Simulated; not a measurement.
# Na4Au4Eu4, PBE: a self-consistent calculation at fixed positions

Program: an electronic-structure code (development build), plane waves with its own PAW datasets. The cell is a known structure type with other elements put in, at an estimated volume. It was generated, and needn't be a real material.

## Input

Lengths are in Å, energies in eV and positions fractional. Keys for the starting density, mixing and convergence are left out.

```yaml
crystal:
  lattice:
    - [9.18795059, 0.0, 0.0]
    - [-2.29698765, 3.9785032, 0.0]
    - [0.0, 0.0, 7.66667382]
  atoms:
    - { symbol: Na, position: [0.16665, 0.6667, 0.25] }
    - { symbol: Na, position: [0.66665, 0.6667, 0.25] }
    - { symbol: Na, position: [0.3333, 0.3333, 0.75] }
    - { symbol: Na, position: [0.8333, 0.3333, 0.75] }
    - { symbol: Au, position: [0.16665, 0.6667, 0.75] }
    - { symbol: Au, position: [0.66665, 0.6667, 0.75] }
    - { symbol: Au, position: [0.3333, 0.3333, 0.25] }
    - { symbol: Au, position: [0.8333, 0.3333, 0.25] }
    - { symbol: Eu, position: [0.0, 0.0, 0.0] }
    - { symbol: Eu, position: [0.5, 0.0, 0.0] }
    - { symbol: Eu, position: [0.0, 0.0, 0.5] }
    - { symbol: Eu, position: [0.5, 0.0, 0.5] }
kpoints:
  mp_grid: { grid: [3, 5, 3], shift: [0.0, 0.0, 0.0] }
magnetization:
  spin_polarized: true
scf:
  occupations: { method: methfessel_paxton, width: 0.033 }
hamiltonian:
  pseudopotentials: { kind: paw }
  xc: pbe
basis:
  ecutwfc: 420
```

## Result

- Free energy: -93612.0734 eV per cell, -7801.0061 eV per atom (its zero depends on the PAW datasets)
- Energy extrapolated to zero smearing: -93612.0734 eV per cell
- Valence electrons: 180
- k-points at the start of the run: 16
- Spin: collinear
- Total spin moment of the cell: about 28.6 μB

Electrons near each atom are the smooth valence density's integral over a sphere (radii in Å: Na 1.40, Au 1.40, Eu 1.40). The spheres may overlap, only waves up to 11 Å⁻¹ are summed, and the values aren't ionic charges. The spin moments are the program's own, from other spheres that don't overlap.

| Atom | Electrons | Spin moment, μB |
|---|---|---|
| Na 1 | 8.67 | 0.01 |
| Na 2 | 8.67 | 0.01 |
| Na 3 | 8.67 | 0.01 |
| Na 4 | 8.67 | 0.01 |
| Au 5 | 17.90 | -0.01 |
| Au 6 | 17.90 | -0.01 |
| Au 7 | 17.90 | -0.01 |
| Au 8 | 17.90 | -0.01 |
| Eu 9 | 14.82 | 6.85 |
| Eu 10 | 14.82 | 6.85 |
| Eu 11 | 14.82 | 6.85 |
| Eu 12 | 14.82 | 6.85 |

Long-wave Fourier components of the smooth valence density, as its integral over the cell times exp(-iG·r), in electrons:

| h k l | d, Å | Re | Im |
|---|---|---|---|
| 0 1 0 | 3.978 | 4.24 | 0.00 |
| 2 -1 0 | 3.978 | 4.21 | -0.01 |
| 2 0 0 | 3.978 | 4.21 | -0.01 |
| 0 0 2 | 3.833 | -38.6 | 0.00 |
| 0 1 1 | 3.531 | -21.6 | 0.00 |
| 0 1 -1 | 3.531 | 21.6 | 0.00 |
| 2 -1 1 | 3.531 | -21.6 | -0.01 |
| 2 -1 -1 | 3.531 | 21.6 | 0.01 |
| 2 0 1 | 3.531 | 21.6 | 0.01 |
| 2 0 -1 | 3.531 | -21.6 | -0.01 |
| 0 1 2 | 2.760 | 70.4 | 0.00 |
| 0 1 -2 | 2.760 | 70.4 | 0.00 |
| 2 -1 2 | 2.760 | 70.4 | 0.01 |
| 2 -1 -2 | 2.760 | 70.4 | 0.01 |

This state isn't known to be the ground state.
